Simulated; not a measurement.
# Al16As15C, r2SCAN: a self-consistent calculation at fixed positions

Program: an electronic-structure code (development build), plane waves with its own PAW datasets. The cell is a crystal's, with a point defect. It was generated, and needn't be a real material.

## Input

Lengths are in Å, energies in eV and positions fractional. Keys for the starting density, mixing and convergence are left out.

```yaml
crystal:
  lattice:
    - [-5.60481126, 5.60481126, 5.60481126]
    - [5.60481126, -5.60481126, 5.60481126]
    - [5.60481126, 5.60481126, -5.60481126]
  atoms:
    - { symbol: Al, position: [0.0, 0.0, 0.011406723] }
    - { symbol: Al, position: [0.0, 0.261406723, 0.75] }
    - { symbol: Al, position: [0.0, 0.5, 0.5] }
    - { symbol: Al, position: [0.0, 0.75, 0.25] }
    - { symbol: Al, position: [0.261406723, 0.0, 0.75] }
    - { symbol: Al, position: [0.25, 0.25, 0.5] }
    - { symbol: Al, position: [0.25, 0.5, 0.25] }
    - { symbol: Al, position: [0.25, 0.75, 0.0] }
    - { symbol: Al, position: [0.5, 0.0, 0.5] }
    - { symbol: Al, position: [0.5, 0.25, 0.25] }
    - { symbol: Al, position: [0.5, 0.5, 0.0] }
    - { symbol: Al, position: [0.5, 0.75, 0.75] }
    - { symbol: Al, position: [0.75, 0.0, 0.25] }
    - { symbol: Al, position: [0.75, 0.25, 0.0] }
    - { symbol: Al, position: [0.75, 0.5, 0.75] }
    - { symbol: Al, position: [0.738593277, 0.738593277, 0.488593277] }
    - { symbol: As, position: [0.25, 0.25, 0.25] }
    - { symbol: As, position: [0.25, 0.5, 0.0] }
    - { symbol: As, position: [0.25, 0.75, 0.75] }
    - { symbol: As, position: [0.25, 0.0, 0.5] }
    - { symbol: As, position: [0.5, 0.25, 0.0] }
    - { symbol: As, position: [0.5, 0.5, 0.75] }
    - { symbol: As, position: [0.5, 0.75, 0.5] }
    - { symbol: As, position: [0.5, 0.0, 0.25] }
    - { symbol: As, position: [0.75, 0.25, 0.75] }
    - { symbol: As, position: [0.75, 0.5, 0.5] }
    - { symbol: As, position: [0.75, 0.75, 0.25] }
    - { symbol: As, position: [0.75, 0.0, 0.0] }
    - { symbol: As, position: [0.0, 0.25, 0.5] }
    - { symbol: As, position: [0.0, 0.5, 0.25] }
    - { symbol: As, position: [0.0, 0.75, 0.0] }
    - { symbol: C, position: [0.0, 0.0, 0.75], spin: 1.0 }
kpoints:
  mp_grid: { grid: [3, 3, 3], shift: [0.0, 0.0, 0.0] }
magnetization:
  spin_polarized: true
scf:
  occupations: { method: fermi_dirac }
hamiltonian:
  pseudopotentials: { kind: paw }
  xc: r2scan
basis:
  ecutwfc: 500
```

## Result

- Free energy: -81880.4717 eV per cell, -2558.7647 eV per atom (its zero depends on the PAW datasets)
- Energy extrapolated to zero smearing: -81880.3912 eV per cell
- Valence electrons: 277
- k-points at the start of the run: 4
- Spin: collinear

Electrons near each atom are the smooth valence density's integral over a sphere (radii in Å: Al 1.40, As 1.40, C 1.06). The spheres may overlap, only waves up to 11 Å⁻¹ are summed, and the values aren't ionic charges. The spin moments are the program's own, from other spheres that don't overlap.

| Atom | Electrons | Spin moment, μB |
|---|---|---|
| Al 1 | 2.14 | 0.00 |
| Al 2 | 2.14 | 0.00 |
| Al 3 | 2.25 | 0.00 |
| Al 4 | 2.25 | 0.00 |
| Al 5 | 2.14 | 0.00 |
| Al 6 | 2.25 | 0.00 |
| Al 7 | 2.25 | 0.00 |
| Al 8 | 2.25 | 0.00 |
| Al 9 | 2.25 | 0.00 |
| Al 10 | 2.25 | 0.00 |
| Al 11 | 2.25 | 0.00 |
| Al 12 | 2.25 | 0.00 |
| Al 13 | 2.25 | 0.00 |
| Al 14 | 2.25 | 0.00 |
| Al 15 | 2.25 | 0.00 |
| Al 16 | 2.14 | 0.00 |
| As 17 | 14.42 | 0.01 |
| As 18 | 14.42 | 0.01 |
| As 19 | 14.42 | 0.01 |
| As 20 | 14.42 | 0.01 |
| As 21 | 14.42 | 0.01 |
| As 22 | 14.41 | 0.01 |
| As 23 | 14.42 | 0.01 |
| As 24 | 14.41 | 0.01 |
| As 25 | 14.42 | 0.01 |
| As 26 | 14.42 | 0.01 |
| As 27 | 14.42 | 0.01 |
| As 28 | 14.42 | 0.01 |
| As 29 | 14.42 | 0.01 |
| As 30 | 14.41 | 0.01 |
| As 31 | 14.42 | 0.01 |
| C 32 | 3.23 | 0.54 |

Long-wave Fourier components of the smooth valence density, as its integral over the cell times exp(-iG·r), in electrons:

| h k l | d, Å | Re | Im |
|---|---|---|---|
| 0 0 1 | 7.926 | 0.00 | -10.6 |
| 0 1 0 | 7.926 | -10.6 | 0.00 |
| 0 1 -1 | 7.926 | 0.00 | 10.6 |
| 1 0 0 | 7.926 | -10.6 | 0.00 |
| 1 0 -1 | 7.926 | 0.00 | 10.6 |
| 1 -1 0 | 7.926 | -10.6 | 0.00 |
| 1 1 -1 | 5.605 | 0.00 | 10.1 |
| 1 -1 1 | 5.605 | 0.00 | -10.1 |
| 1 -1 -1 | 5.605 | 0.00 | 10.1 |
| 0 2 -1 | 4.576 | 0.17 | 9.35 |
| 1 1 0 | 4.576 | -9.35 | -0.17 |
| 1 1 -2 | 4.576 | 9.35 | 0.17 |
| 2 0 -1 | 4.576 | 0.17 | 9.35 |
| 0 1 1 | 4.576 | 0.17 | -9.35 |

This state isn't known to be the ground state.
